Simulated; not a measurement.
# Li2Mn4O8, a composed functional: a self-consistent calculation at fixed positions

Program: an electronic-structure code (development build), plane waves with its own PAW datasets. The cell matches entry 1514050 of the Crystallography Open Database, at 1.037 times its volume per atom.

## Input

Lengths are in Å, energies in eV and positions fractional. Keys for the starting density, mixing and convergence are left out.

```yaml
crystal:
  lattice:
    - [0.0, 4.167897, 4.167897]
    - [4.167897, 0.0, 4.167897]
    - [4.167897, 4.167897, 0.0]
  atoms:
    - { symbol: Li, position: [0.125, 0.125, 0.125] }
    - { symbol: Li, position: [0.875, 0.875, 0.875] }
    - { symbol: Mn, position: [0.5, 0.5, 0.5] }
    - { symbol: Mn, position: [0.0, 0.5, 0.5] }
    - { symbol: Mn, position: [0.5, 0.5, 0.0] }
    - { symbol: Mn, position: [0.5, 0.0, 0.5] }
    - { symbol: O, position: [0.263, 0.263, 0.263] }
    - { symbol: O, position: [0.289, 0.737, 0.737] }
    - { symbol: O, position: [0.263, 0.263, 0.711] }
    - { symbol: O, position: [0.737, 0.289, 0.737] }
    - { symbol: O, position: [0.711, 0.263, 0.263] }
    - { symbol: O, position: [0.737, 0.737, 0.737] }
    - { symbol: O, position: [0.263, 0.711, 0.263] }
    - { symbol: O, position: [0.737, 0.737, 0.289] }
kpoints:
  mp_grid: { grid: [4, 4, 4], shift: [0.0, 0.0, 0.0] }
magnetization:
  spin_polarized: false
scf:
  occupations: { method: fermi_dirac, width: 0.0411 }
  lower_state_search: "off"
hamiltonian:
  pseudopotentials: { kind: paw }
  xc: { exchange: slater, correlation: lyp }
basis:
  ecutwfc: 420
```

## Result

- Free energy: -20046.1895 eV per cell, -1431.8707 eV per atom (its zero depends on the PAW datasets)
- Energy extrapolated to zero smearing: -20046.0838 eV per cell
- Valence electrons: 114
- k-points at the start of the run: 8
- Spin: not polarised

Electrons near each atom are the smooth valence density's integral over a sphere (radii in Å: Li 1.40, Mn 1.40, O 0.95). The spheres may overlap, only waves up to 11 Å⁻¹ are summed, and the values aren't ionic charges.

| Atom | Electrons |
|---|---|
| Li 1 | 3.39 |
| Li 2 | 3.39 |
| Mn 3 | 15.31 |
| Mn 4 | 15.31 |
| Mn 5 | 15.31 |
| Mn 6 | 15.31 |
| O 7 | 5.60 |
| O 8 | 5.60 |
| O 9 | 5.60 |
| O 10 | 5.60 |
| O 11 | 5.60 |
| O 12 | 5.60 |
| O 13 | 5.60 |
| O 14 | 5.60 |

Long-wave Fourier components of the smooth valence density, as its integral over the cell times exp(-iG·r), in electrons:

| h k l | d, Å | Re | Im |
|---|---|---|---|
| 0 0 1 | 4.813 | -27.1 | 0.00 |
| 0 1 0 | 4.813 | -27.1 | 0.00 |
| 1 0 0 | 4.813 | -27.1 | 0.00 |
| 1 1 1 | 4.813 | 27.1 | 0.00 |
| 0 1 -1 | 2.947 | 4.62 | 0.00 |
| 1 0 -1 | 2.947 | 4.62 | 0.00 |
| 1 1 2 | 2.947 | -4.62 | 0.00 |
| 1 2 1 | 2.947 | -4.62 | 0.00 |
| 1 -1 0 | 2.947 | 4.62 | 0.00 |
| 2 1 1 | 2.947 | -4.62 | 0.00 |
| 0 1 2 | 2.513 | -19.3 | 0.00 |
| 0 2 1 | 2.513 | -19.3 | 0.00 |
| 1 0 2 | 2.513 | -19.3 | 0.00 |
| 1 1 -1 | 2.513 | 19.3 | 0.00 |

This state isn't known to be the ground state.
